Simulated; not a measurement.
# Cr2O6Pb2, r2SCAN: a self-consistent calculation at fixed positions

Program: an electronic-structure code (development build), plane waves with its own PAW datasets. The cell is a known structure type with other elements put in, at an estimated volume. It was generated, and needn't be a real material.

## Input

Lengths are in Å, energies in eV and positions fractional. Keys for the starting density, mixing and convergence are left out.

```yaml
crystal:
  lattice:
    - [3.95260926, 0.0, 0.0]
    - [0.0, 3.95260926, 0.0]
    - [0.0, 0.0, 7.90521852]
  atoms:
    - { symbol: Cr, position: [0.0, 0.0, 0.0], spin: 3.0 }
    - { symbol: Cr, position: [0.0, 0.0, 0.5], spin: 3.0 }
    - { symbol: O, position: [0.5, 0.0, 0.0] }
    - { symbol: O, position: [0.5, 0.0, 0.5] }
    - { symbol: O, position: [0.0, 0.5, 0.0] }
    - { symbol: O, position: [0.0, 0.5, 0.5] }
    - { symbol: O, position: [0.0, 0.0, 0.25] }
    - { symbol: O, position: [0.0, 0.0, 0.75] }
    - { symbol: Pb, position: [0.5, 0.5, 0.25] }
    - { symbol: Pb, position: [0.5, 0.5, 0.75] }
kpoints:
  mp_grid: { grid: [5, 5, 3], shift: [0.0, 0.0, 0.0] }
magnetization:
  spin_polarized: true
scf:
  occupations: { method: fermi_dirac, width: 0.0252 }
hamiltonian:
  pseudopotentials: { kind: paw }
  xc: r2scan
basis:
  ecutwfc: 500
```

## Result

- Free energy: -34019.9988 eV per cell, -3401.9999 eV per atom (its zero depends on the PAW datasets)
- Energy extrapolated to zero smearing: -34019.9915 eV per cell
- Valence electrons: 92
- k-points at the start of the run: 12
- Spin: collinear
- Total spin moment of the cell: about 4.0 μB

Electrons near each atom are the smooth valence density's integral over a sphere (radii in Å: Cr 1.40, O 0.95, Pb 1.40). The spheres may overlap, only waves up to 11 Å⁻¹ are summed, and the values aren't ionic charges. The spin moments are the program's own, from other spheres that don't overlap.

| Atom | Electrons | Spin moment, μB |
|---|---|---|
| Cr 1 | 14.00 | 1.94 |
| Cr 2 | 14.00 | 1.94 |
| O 3 | 5.67 | -0.09 |
| O 4 | 5.67 | -0.09 |
| O 5 | 5.67 | -0.09 |
| O 6 | 5.67 | -0.09 |
| O 7 | 5.67 | -0.09 |
| O 8 | 5.67 | -0.09 |
| Pb 9 | 11.72 | -0.03 |
| Pb 10 | 11.72 | -0.03 |

Long-wave Fourier components of the smooth valence density, as its integral over the cell times exp(-iG·r), in electrons:

| h k l | d, Å | Re | Im |
|---|---|---|---|
| 0 0 2 | 3.953 | 12.9 | 0.00 |
| 0 1 0 | 3.953 | 12.9 | 0.00 |
| 1 0 0 | 3.953 | 12.9 | 0.00 |
| 0 1 2 | 2.795 | 22.7 | 0.00 |
| 0 1 -2 | 2.795 | 22.7 | 0.00 |
| 1 0 2 | 2.795 | 22.7 | 0.00 |
| 1 0 -2 | 2.795 | 22.7 | 0.00 |
| 1 1 0 | 2.795 | 22.7 | 0.00 |
| 1 -1 0 | 2.795 | 22.7 | 0.00 |
| 1 1 2 | 2.282 | -17.1 | 0.00 |
| 1 1 -2 | 2.282 | -17.1 | 0.00 |
| 1 -1 2 | 2.282 | -17.1 | 0.00 |
| 1 -1 -2 | 2.282 | -17.1 | 0.00 |
| 0 0 4 | 1.976 | 39.2 | 0.00 |

This state isn't known to be the ground state.
